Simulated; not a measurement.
# CNH3, BLYP: a self-consistent calculation at fixed positions

Program: an electronic-structure code (development build), plane waves with its own PAW datasets. The system is an isolated atom, molecule or cluster in a periodic box.

## Input

Lengths are in Å, energies in eV and positions fractional. Keys for the starting density, mixing and convergence are left out.

```yaml
crystal:
  lattice:
    - [10.694064, 0.0, 0.0]
    - [0.0, 9.611192, 0.0]
    - [0.0, 0.0, 10.413441]
  atoms:
    - { symbol: C, position: [0.460393278, 0.508330134, 0.493584481] }
    - { symbol: "N", position: [0.582752417, 0.489624469, 0.511099831] }
    - { symbol: H, position: [0.435275963, 0.563430391, 0.402936408] }
    - { symbol: H, position: [0.392362948, 0.466750286, 0.547311127] }
    - { symbol: H, position: [0.607637052, 0.436569609, 0.597063592] }
kpoints:
  mp_grid: { grid: [1, 1, 1], shift: [0.0, 0.0, 0.0] }
magnetization:
  spin_polarized: false
scf:
  occupations: { method: cold, width: 0.099 }
  lower_state_search: "off"
hamiltonian:
  pseudopotentials: { kind: paw }
  xc: blyp
basis:
  ecutwfc: 420
```

## Result

- Free energy: -684.3810 eV per cell, -136.8762 eV per atom (its zero depends on the PAW datasets)
- Energy extrapolated to zero smearing: -684.3810 eV per cell
- Valence electrons: 12
- k-points at the start of the run: 1
- Spin: not polarised

Electrons near each atom are the smooth valence density's integral over a sphere (radii in Å: C 1.06, N 1.02, H 0.66). The spheres may overlap, only waves up to 11 Å⁻¹ are summed, and the values aren't ionic charges.

| Atom | Electrons |
|---|---|
| C 1 | 4.64 |
| N 2 | 5.19 |
| H 3 | 0.85 |
| H 4 | 1.00 |
| H 5 | 0.89 |

Long-wave Fourier components of the smooth valence density, as its integral over the cell times exp(-iG·r), in electrons:

| h k l | d, Å | Re | Im |
|---|---|---|---|
| 1 0 0 | 10.694 | -10.3 | 1.25 |
| 0 0 1 | 10.413 | -11.2 | 0.36 |
| 0 1 0 | 9.611 | -11.2 | -0.25 |
| 1 0 1 | 7.461 | 9.07 | -1.42 |
| 1 0 -1 | 7.461 | 10.0 | -0.97 |
| 1 1 0 | 7.148 | 10.0 | -1.04 |
| 1 -1 0 | 7.148 | 9.24 | -1.34 |
| 0 1 1 | 7.063 | 10.9 | -0.11 |
| 0 1 -1 | 7.063 | 10.1 | 0.59 |
| 1 1 1 | 5.894 | -9.22 | 1.22 |
| 1 1 -1 | 5.894 | -9.39 | 0.77 |
| 1 -1 1 | 5.894 | -7.89 | 1.50 |
| 1 -1 -1 | 5.894 | -9.43 | 1.07 |
| 2 0 0 | 5.347 | 6.05 | -1.72 |

This state isn't known to be the ground state.
